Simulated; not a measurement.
# Be2Co2, r2SCAN: a self-consistent calculation at fixed positions

Program: an electronic-structure code (development build), plane waves with its own PAW datasets. The cell is strained, with displaced atoms. It was generated, and needn't be a real material.

## Input

Lengths are in Å, energies in eV and positions fractional. Keys for the starting density, mixing and convergence are left out.

```yaml
crystal:
  lattice:
    - [2.759486, -0.004325, -2.77038]
    - [0.043737, 2.662125, 0.048062]
    - [2.663842, 0.091798, 2.674736]
  atoms:
    - { symbol: Be, position: [0.953867, 0.911199, 0.017615] }
    - { symbol: Be, position: [0.467039, 0.027383, 0.475568] }
    - { symbol: Co, position: [0.962078, 0.512203, 0.583716] }
    - { symbol: Co, position: [0.602033, 0.457292, 0.009702] }
kpoints:
  mp_grid: { grid: [5, 7, 5], shift: [0.5, 0.0, 0.0] }
magnetization:
  spin_polarized: false
scf:
  occupations: { method: fermi_dirac, width: 0.0351 }
  lower_state_search: "off"
hamiltonian:
  pseudopotentials: { kind: paw }
  xc: r2scan
basis:
  ecutwfc: 500
```

## Result

- Free energy: -10448.0662 eV per cell, -2612.0165 eV per atom (its zero depends on the PAW datasets)
- Energy extrapolated to zero smearing: -10448.0594 eV per cell
- Valence electrons: 38
- k-points at the start of the run: 88
- Spin: not polarised

Electrons near each atom are the smooth valence density's integral over a sphere (radii in Å: Be 1.31, Co 1.39). The spheres may overlap, only waves up to 11 Å⁻¹ are summed, and the values aren't ionic charges.

| Atom | Electrons |
|---|---|
| Be 1 | 3.18 |
| Be 2 | 2.19 |
| Co 3 | 17.16 |
| Co 4 | 17.34 |

Long-wave Fourier components of the smooth valence density, as its integral over the cell times exp(-iG·r), in electrons:

| h k l | d, Å | Re | Im |
|---|---|---|---|
| 1 0 0 | 3.910 | 2.43 | 12.0 |
| 0 0 1 | 3.772 | 1.92 | 5.92 |
| 1 0 -1 | 2.720 | -17.8 | -1.49 |
| 1 0 1 | 2.709 | -19.7 | 11.5 |
| 0 1 0 | 2.660 | -22.4 | -2.05 |
| 0 1 1 | 2.225 | -1.66 | -7.95 |
| 1 -1 0 | 2.201 | -3.46 | -11.5 |
| 1 1 0 | 2.197 | -0.65 | -5.30 |
| 0 1 -1 | 2.125 | -0.45 | 1.25 |
| 2 0 0 | 1.955 | 10.9 | -4.60 |
| 1 -1 -1 | 1.937 | 12.3 | -0.06 |
| 1 1 1 | 1.931 | 17.0 | -7.14 |
| 0 0 2 | 1.886 | 13.5 | -8.93 |
| 1 1 -1 | 1.868 | 15.3 | 2.92 |

This state isn't known to be the ground state.
